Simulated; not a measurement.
# ErBi, r2SCAN with spin-orbit coupling: a self-consistent calculation at fixed positions

Program: an electronic-structure code (development build), plane waves with its own PAW datasets. The cell is a known structure type with other elements put in, then strained and with its atoms displaced. It was generated, and needn't be a real material.

## Input

Lengths are in Å, energies in eV and positions fractional. Keys for the starting density, mixing and convergence are left out.

```yaml
crystal:
  lattice:
    - [3.68852, 0.036808, 0.079997]
    - [0.036808, 3.643474, -0.030639]
    - [0.079997, -0.030639, 3.666623]
  atoms:
    - { symbol: Er, position: [0.996627, 0.991439, 0.00377], spin: 3, spin_axis: [0.32585, -0.92491, 0.19589] }
    - { symbol: Bi, position: [0.522223, 0.487066, 0.533368] }
kpoints:
  mp_grid: { grid: [5, 5, 5], shift: [0.0, 0.0, 0.0] }
magnetization:
  noncollinear: true
  spin_orbit: true
scf:
  occupations: { method: gaussian, width: 0.1615 }
hamiltonian:
  pseudopotentials: { kind: paw_fr }
  xc: r2scan
basis:
  ecutwfc: 500
```

## Result

- Free energy: -24456.1198 eV per cell, -12228.0599 eV per atom (its zero depends on the PAW datasets)
- Energy extrapolated to zero smearing: -24456.1068 eV per cell
- Valence electrons: 37
- k-points at the start of the run: 125
- Spin: spinor wavefunctions
- Total spin moment of the cell: about (1.0, -2.8, 0.6) μB

Electrons near each atom are the smooth valence density's integral over a sphere (radii in Å: Er 1.40, Bi 1.40). The spheres may overlap, only waves up to 11 Å⁻¹ are summed, and the values aren't ionic charges. The spin moments are the program's own, under a smooth weight round each atom that overlaps its neighbours', so an atom can show some of a neighbour's spin and they needn't add up to the total.

| Atom | Electrons | Spin moment (x, y, z), μB |
|---|---|---|
| Er 1 | 19.94 | 0.91, -2.58, 0.55 |
| Bi 2 | 13.20 | 0.00, 0.01, 0.00 |

Long-wave Fourier components of the smooth valence density, as its integral over the cell times exp(-iG·r), in electrons:

| h k l | d, Å | Re | Im |
|---|---|---|---|
| 1 0 0 | 3.685 | 6.60 | 1.71 |
| 0 0 1 | 3.664 | 6.71 | 1.65 |
| 0 1 0 | 3.643 | 6.50 | 0.08 |
| 1 0 1 | 2.657 | 19.7 | -2.38 |
| 1 1 0 | 2.618 | 19.7 | 0.59 |
| 0 1 -1 | 2.606 | 19.4 | 2.92 |
| 1 -1 0 | 2.564 | 19.2 | -1.84 |
| 0 1 1 | 2.561 | 19.3 | -0.44 |
| 1 0 -1 | 2.543 | 19.2 | 1.02 |
| 1 1 1 | 2.149 | 6.24 | 1.85 |
| 1 -1 1 | 2.144 | 6.51 | 1.41 |
| 1 1 -1 | 2.111 | 6.07 | 0.35 |
| 1 -1 -1 | 2.060 | 6.08 | -0.04 |
| 2 0 0 | 1.843 | 12.6 | -0.60 |

This state isn't known to be the ground state. An open f shell has many self-consistent states, and a run often ends in a higher one.
